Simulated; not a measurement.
# Te2V6O12, PBE: a self-consistent calculation at fixed positions

Program: an electronic-structure code (development build), plane waves with its own PAW datasets. The cell is a known structure type with other elements put in, at an estimated volume. It was generated, and needn't be a real material.

## Input

Lengths are in Å, energies in eV and positions fractional. Keys for the starting density, mixing and convergence are left out.

```yaml
crystal:
  lattice:
    - [5.18649598, 8.98326644, 0.0]
    - [-2.59324799, 4.49163322, 0.0]
    - [-2.59324799, 1.49720744, 4.65888221]
  atoms:
    - { symbol: Te, position: [0.354235, 0.58306, 0.12551] }
    - { symbol: Te, position: [0.854235, 0.58306, 0.12551] }
    - { symbol: V, position: [0.253275, 0.9869, 0.51975] }
    - { symbol: V, position: [0.753275, 0.9869, 0.51975] }
    - { symbol: V, position: [0.1072, 0.5712, 0.6432] }
    - { symbol: V, position: [0.6072, 0.5712, 0.6432] }
    - { symbol: V, position: [0.00636, 0.97456, 0.03806] }
    - { symbol: V, position: [0.50636, 0.97456, 0.03806] }
    - { symbol: O, position: [0.45715, 0.4711, 0.8535] }
    - { symbol: O, position: [0.95715, 0.4711, 0.8535] }
    - { symbol: O, position: [0.3073, 0.0608, 0.8535] }
    - { symbol: O, position: [0.8073, 0.0608, 0.8535] }
    - { symbol: O, position: [0.1623, 0.7611, 0.8535] }
    - { symbol: O, position: [0.6623, 0.7611, 0.8535] }
    - { symbol: O, position: [0.21915, 0.7511, 0.3359] }
    - { symbol: O, position: [0.71915, 0.7511, 0.3359] }
    - { symbol: O, position: [0.4053, 0.1024, 0.3359] }
    - { symbol: O, position: [0.9053, 0.1024, 0.3359] }
    - { symbol: O, position: [0.0435, 0.4747, 0.3359] }
    - { symbol: O, position: [0.5435, 0.4747, 0.3359] }
kpoints:
  mp_grid: { grid: [2, 5, 4], shift: [0.0, 0.0, 0.0] }
magnetization:
  spin_polarized: true
scf:
  occupations: { method: fermi_dirac }
hamiltonian:
  pseudopotentials: { kind: paw }
  xc: pbe
basis:
  ecutwfc: 420
```

## Result

- Free energy: -38243.3881 eV per cell, -1912.1694 eV per atom (its zero depends on the PAW datasets)
- Energy extrapolated to zero smearing: -38243.2467 eV per cell
- Valence electrons: 182
- k-points at the start of the run: 22
- Spin: collinear
- Total spin moment of the cell: about 5.0 μB

Electrons near each atom are the smooth valence density's integral over a sphere (radii in Å: Te 1.40, V 1.40, O 0.95). The spheres may overlap, only waves up to 11 Å⁻¹ are summed, and the values aren't ionic charges. The spin moments are the program's own, from other spheres that don't overlap.

| Atom | Electrons | Spin moment, μB |
|---|---|---|
| Te 1 | 15.15 | -0.01 |
| Te 2 | 15.15 | -0.01 |
| V 3 | 12.43 | 1.86 |
| V 4 | 12.43 | 1.86 |
| V 5 | 12.37 | -1.75 |
| V 6 | 12.37 | -1.75 |
| V 7 | 12.58 | 1.77 |
| V 8 | 12.58 | 1.77 |
| O 9 | 5.79 | -0.01 |
| O 10 | 5.79 | -0.01 |
| O 11 | 5.79 | -0.01 |
| O 12 | 5.79 | -0.01 |
| O 13 | 5.79 | -0.01 |
| O 14 | 5.79 | -0.01 |
| O 15 | 5.78 | -0.01 |
| O 16 | 5.78 | -0.01 |
| O 17 | 5.78 | -0.01 |
| O 18 | 5.78 | -0.01 |
| O 19 | 5.78 | -0.01 |
| O 20 | 5.78 | -0.01 |

Long-wave Fourier components of the smooth valence density, as its integral over the cell times exp(-iG·r), in electrons:

| h k l | d, Å | Re | Im |
|---|---|---|---|
| 0 0 1 | 4.659 | 6.60 | -5.19 |
| 2 0 0 | 4.276 | -2.03 | 5.22 |
| 0 1 1 | 4.276 | -2.01 | 5.25 |
| 2 1 0 | 4.276 | -2.03 | -5.22 |
| 0 1 0 | 3.779 | 0.26 | 30.6 |
| 2 0 -1 | 3.779 | 0.25 | 30.6 |
| 2 1 1 | 3.779 | 0.25 | -30.6 |
| 2 1 -1 | 2.758 | 44.1 | -16.2 |
| 2 0 1 | 2.758 | 44.1 | 16.2 |
| 0 1 2 | 2.758 | 44.1 | 16.2 |
| 2 -1 -1 | 2.593 | 38.2 | -0.46 |
| 2 2 1 | 2.593 | 38.2 | -0.48 |
| 4 1 0 | 2.593 | 38.2 | 0.47 |
| 0 1 -1 | 2.373 | -0.80 | 4.49 |

This state isn't known to be the ground state.
